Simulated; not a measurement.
# IrLiFe2, PBE: a self-consistent calculation at fixed positions

Program: an electronic-structure code (development build), plane waves with its own PAW datasets. The cell is a known structure type with other elements put in, then strained and with its atoms displaced. It was generated, and needn't be a real material.

## Input

Lengths are in Å, energies in eV and positions fractional. Keys for the starting density, mixing and convergence are left out.

```yaml
crystal:
  lattice:
    - [-0.045148, 2.781961, 2.868467]
    - [2.76161, -0.065717, 2.889036]
    - [2.750385, 2.791304, -0.054492]
  atoms:
    - { symbol: Ir, position: [0.019283, 0.991292, 0.006311] }
    - { symbol: Li, position: [0.500657, 0.486951, 0.475647] }
    - { symbol: Fe, position: [0.258532, 0.23188, 0.264688] }
    - { symbol: Fe, position: [0.741097, 0.752166, 0.760691] }
kpoints:
  mp_grid: { grid: [6, 5, 6], shift: [0.0, 0.5, 0.5] }
magnetization:
  spin_polarized: false
scf:
  occupations: { method: fermi_dirac }
  lower_state_search: "off"
hamiltonian:
  pseudopotentials: { kind: paw }
  xc: pbe
basis:
  ecutwfc: 420
```

## Result

- Free energy: -21099.8328 eV per cell, -5274.9582 eV per atom (its zero depends on the PAW datasets)
- Energy extrapolated to zero smearing: -21099.7207 eV per cell
- Valence electrons: 52
- k-points at the start of the run: 90
- Spin: not polarised

Electrons near each atom are the smooth valence density's integral over a sphere (radii in Å: Ir 1.40, Li 1.40, Fe 1.40). The spheres may overlap, only waves up to 11 Å⁻¹ are summed, and the values aren't ionic charges.

| Atom | Electrons |
|---|---|
| Ir 1 | 16.33 |
| Li 2 | 3.71 |
| Fe 3 | 16.13 |
| Fe 4 | 16.12 |

Long-wave Fourier components of the smooth valence density, as its integral over the cell times exp(-iG·r), in electrons:

| h k l | d, Å | Re | Im |
|---|---|---|---|
| 0 1 0 | 3.309 | 10.3 | 0.50 |
| 0 0 1 | 3.289 | 8.44 | -0.72 |
| 1 0 0 | 3.278 | 7.30 | -1.30 |
| 1 1 1 | 3.208 | 8.61 | -1.59 |
| 1 1 0 | 2.905 | -11.0 | -1.65 |
| 1 0 1 | 2.818 | -10.9 | 0.51 |
| 0 1 1 | 2.778 | -10.9 | 1.22 |
| 0 1 -1 | 2.050 | 24.3 | 2.66 |
| 1 0 -1 | 2.020 | 24.0 | 0.67 |
| 1 -1 0 | 1.999 | 23.6 | -1.92 |
| 2 1 1 | 1.997 | 23.6 | -1.38 |
| 1 2 1 | 1.996 | 23.7 | 0.53 |
| 1 1 2 | 1.959 | 23.0 | -2.01 |
| 1 1 -1 | 1.755 | 3.21 | 0.01 |

This state isn't known to be the ground state.
